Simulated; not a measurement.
# In8O12S, a composed functional: a self-consistent calculation at fixed positions

Program: an electronic-structure code (development build), plane waves with its own PAW datasets. The cell is a crystal's, with a point defect. It was generated, and needn't be a real material.

## Input

Lengths are in Å, energies in eV and positions fractional. Keys for the starting density, mixing and convergence are left out.

```yaml
crystal:
  lattice:
    - [5.811034, 3.248998, -4.938809]
    - [-2.81752, 4.718634, -0.001603]
    - [2.81077, 1.567349, 4.79389]
  atoms:
    - { symbol: In, position: [0.15556, 0.493761, 0.243795] }
    - { symbol: In, position: [0.64386, 0.013005, 0.698743] }
    - { symbol: In, position: [0.370344, 0.509244, 0.775067] }
    - { symbol: In, position: [0.850338, 0.999174, 0.317834] }
    - { symbol: In, position: [0.34677, 0.018125, 0.289609] }
    - { symbol: In, position: [0.870258, 0.510004, 0.79821] }
    - { symbol: In, position: [0.146689, 0.99907, 0.700371] }
    - { symbol: In, position: [0.640096, 0.474857, 0.223071] }
    - { symbol: O, position: [0.406027, 0.335488, 0.163136] }
    - { symbol: O, position: [0.901412, 0.844833, 0.632639] }
    - { symbol: O, position: [0.25926, 0.807773, 0.019771] }
    - { symbol: O, position: [0.743435, 0.275672, 0.490184] }
    - { symbol: O, position: [0.089322, 0.343448, 0.845276] }
    - { symbol: O, position: [0.606508, 0.865099, 0.379201] }
    - { symbol: O, position: [0.1134, 0.122133, 0.352108] }
    - { symbol: O, position: [0.601172, 0.635052, 0.850602] }
    - { symbol: O, position: [0.243089, 0.727267, 0.486888] }
    - { symbol: O, position: [0.745329, 0.211894, 0.992368] }
    - { symbol: O, position: [0.405508, 0.161441, 0.65044] }
    - { symbol: O, position: [0.894475, 0.644702, 0.139779] }
    - { symbol: S, position: [0.907742, 0.034046, 0.841425] }
kpoints:
  mp_grid: { grid: [2, 4, 3], shift: [0.0, 0.0, 0.0] }
magnetization:
  spin_polarized: false
scf:
  occupations: { method: fermi_dirac, width: 0.0475 }
  lower_state_search: "off"
hamiltonian:
  pseudopotentials: { kind: paw }
  xc:
    exchange: { pbe: { weight: 1.0, kappa: 1.121, mu: 0.1242 } }
    correlation: lyp
total_charge: 2
basis:
  ecutwfc: 420
```

## Result

- Free energy: -51744.1014 eV per cell, -2464.0048 eV per atom (its zero depends on the PAW datasets)
- Energy extrapolated to zero smearing: -51744.0923 eV per cell
- Valence electrons: 180
- k-points at the start of the run: 14
- Spin: not polarised

Electrons near each atom are the smooth valence density's integral over a sphere (radii in Å: In 1.40, O 0.95, S 1.32). The spheres may overlap, only waves up to 11 Å⁻¹ are summed, and the values aren't ionic charges.

| Atom | Electrons |
|---|---|
| In 1 | 11.48 |
| In 2 | 11.92 |
| In 3 | 11.47 |
| In 4 | 11.70 |
| In 5 | 11.91 |
| In 6 | 11.65 |
| In 7 | 11.84 |
| In 8 | 11.53 |
| O 9 | 5.68 |
| O 10 | 5.96 |
| O 11 | 5.59 |
| O 12 | 5.72 |
| O 13 | 5.60 |
| O 14 | 5.65 |
| O 15 | 5.68 |
| O 16 | 5.59 |
| O 17 | 5.71 |
| O 18 | 5.67 |
| O 19 | 5.65 |
| O 20 | 5.59 |
| S 21 | 6.60 |

Long-wave Fourier components of the smooth valence density, as its integral over the cell times exp(-iG·r), in electrons:

| h k l | d, Å | Re | Im |
|---|---|---|---|
| 1 0 0 | 8.278 | 2.61 | 2.44 |
| 0 0 1 | 5.767 | -5.63 | 2.63 |
| 0 1 0 | 5.494 | 6.82 | -4.58 |
| 1 0 -1 | 4.841 | 5.89 | -1.47 |
| 1 0 1 | 4.630 | -3.06 | 5.37 |
| 1 -1 0 | 4.628 | 2.35 | -2.46 |
| 1 1 0 | 4.529 | 5.99 | 3.59 |
| 2 0 0 | 4.139 | -23.7 | 2.85 |
| 0 1 -1 | 4.013 | -25.1 | -2.66 |
| 0 1 1 | 3.943 | -27.7 | 1.21 |
| 1 1 -1 | 3.634 | 0.03 | -6.65 |
| 1 -1 -1 | 3.630 | 4.34 | -3.91 |
| 1 -1 1 | 3.589 | -4.83 | -0.50 |
| 1 1 1 | 3.493 | 1.53 | -3.21 |

This state isn't known to be the ground state.
